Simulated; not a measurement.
# VRh2Sn, a composed functional: a self-consistent calculation at fixed positions

Program: an electronic-structure code (development build), plane waves with its own PAW datasets. The cell is strained, with displaced atoms. It was generated, and needn't be a real material.

## Input

Lengths are in Å, energies in eV and positions fractional. Keys for the starting density, mixing and convergence are left out.

```yaml
crystal:
  lattice:
    - [-0.046369, 3.223203, 3.219069]
    - [3.089453, 0.031881, 3.14082]
    - [3.146824, 3.202324, -0.02549]
  atoms:
    - { symbol: V, position: [0.525828, 0.501471, 0.479199] }
    - { symbol: Rh, position: [0.261443, 0.265187, 0.270048] }
    - { symbol: Rh, position: [0.812346, 0.745267, 0.752057] }
    - { symbol: Sn, position: [0.980282, 0.045114, 0.938206] }
kpoints:
  mp_grid: { grid: [5, 5, 5], shift: [0.5, 0.5, 0.5] }
magnetization:
  spin_polarized: false
scf:
  occupations: { method: fermi_dirac }
  lower_state_search: "off"
hamiltonian:
  pseudopotentials: { kind: paw }
  xc: { exchange: { rpbe: 0.19, pbe: 0.81 }, correlation: lda }
basis:
  ecutwfc: 420
```

## Result

- Free energy: -21929.0901 eV per cell, -5482.2725 eV per atom (its zero depends on the PAW datasets)
- Energy extrapolated to zero smearing: -21928.9805 eV per cell
- Valence electrons: 61
- k-points at the start of the run: 63
- Spin: not polarised

Electrons near each atom are the smooth valence density's integral over a sphere (radii in Å: V 1.40, Rh 1.40, Sn 1.40). The spheres may overlap, only waves up to 11 Å⁻¹ are summed, and the values aren't ionic charges.

| Atom | Electrons |
|---|---|
| V 1 | 12.10 |
| Rh 2 | 16.43 |
| Rh 3 | 16.51 |
| Sn 4 | 12.67 |

Long-wave Fourier components of the smooth valence density, as its integral over the cell times exp(-iG·r), in electrons:

| h k l | d, Å | Re | Im |
|---|---|---|---|
| 1 0 0 | 3.724 | 4.02 | 1.81 |
| 0 0 1 | 3.692 | -2.00 | 2.47 |
| 1 1 1 | 3.651 | -1.18 | 2.86 |
| 0 1 0 | 3.603 | -1.90 | -2.49 |
| 1 0 1 | 3.196 | -5.32 | 10.7 |
| 1 1 0 | 3.191 | -4.70 | 3.06 |
| 0 1 1 | 3.140 | -5.13 | 4.26 |
| 2 1 1 | 2.277 | 25.5 | -7.68 |
| 1 0 -1 | 2.276 | 27.7 | -6.04 |
| 1 1 2 | 2.244 | 25.9 | -2.17 |
| 0 1 -1 | 2.240 | 26.8 | -4.05 |
| 1 -1 0 | 2.236 | 26.9 | -1.64 |
| 1 2 1 | 2.202 | 26.6 | -6.17 |
| 2 1 0 | 1.948 | -3.06 | 3.18 |

This state isn't known to be the ground state.
